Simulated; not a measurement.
# AsH3, r2SCAN: a self-consistent calculation at fixed positions

Program: an electronic-structure code (development build), plane waves with its own PAW datasets. The system is an isolated atom, molecule or cluster in a periodic box.

## Input

Lengths are in Å, energies in eV and positions fractional. Keys for the starting density, mixing and convergence are left out.

```yaml
crystal:
  lattice:
    - [13.092924, 0.0, 0.0]
    - [0.0, 12.092996, 0.0]
    - [0.0, 0.0, 12.981169]
  atoms:
    - { symbol: As, position: [0.51471804, 0.547763861, 0.473949648] }
    - { symbol: H, position: [0.536224927, 0.509265274, 0.578705928] }
    - { symbol: H, position: [0.417698122, 0.489503717, 0.456011944] }
    - { symbol: H, position: [0.582301878, 0.452236139, 0.421294072] }
kpoints:
  mp_grid: { grid: [1, 1, 1], shift: [0.0, 0.0, 0.0] }
magnetization:
  spin_polarized: false
scf:
  occupations: { method: fermi_dirac }
  lower_state_search: "off"
hamiltonian:
  pseudopotentials: { kind: paw }
  xc: r2scan
basis:
  ecutwfc: 500
```

## Result

- Free energy: -4911.8509 eV per cell, -1227.9627 eV per atom (its zero depends on the PAW datasets)
- Energy extrapolated to zero smearing: -4911.8509 eV per cell
- Valence electrons: 18
- k-points at the start of the run: 1
- Spin: not polarised

Electrons near each atom are the smooth valence density's integral over a sphere (radii in Å: As 1.40, H 0.66). The spheres may overlap, only waves up to 11 Å⁻¹ are summed, and the values aren't ionic charges.

| Atom | Electrons |
|---|---|
| As 1 | 14.50 |
| H 2 | 0.74 |
| H 3 | 0.73 |
| H 4 | 0.64 |

Long-wave Fourier components of the smooth valence density, as its integral over the cell times exp(-iG·r), in electrons:

| h k l | d, Å | Re | Im |
|---|---|---|---|
| 1 0 0 | 13.093 | -17.2 | 1.59 |
| 0 0 1 | 12.981 | -17.1 | -2.67 |
| 0 1 0 | 12.093 | -16.7 | 4.03 |
| 1 0 1 | 9.218 | 16.6 | 1.05 |
| 1 0 -1 | 9.218 | 16.1 | -3.98 |
| 1 1 0 | 8.883 | 15.7 | -5.41 |
| 1 -1 0 | 8.883 | 16.3 | 2.50 |
| 0 1 1 | 8.848 | 16.4 | -1.44 |
| 0 1 -1 | 8.848 | 15.4 | -6.35 |
| 1 1 1 | 7.331 | -15.7 | 2.87 |
| 1 1 -1 | 7.331 | -14.2 | 7.47 |
| 1 -1 1 | 7.331 | -15.2 | -4.80 |
| 1 -1 -1 | 7.331 | -15.9 | -0.17 |
| 2 0 0 | 6.546 | 15.2 | -2.93 |

This state isn't known to be the ground state.
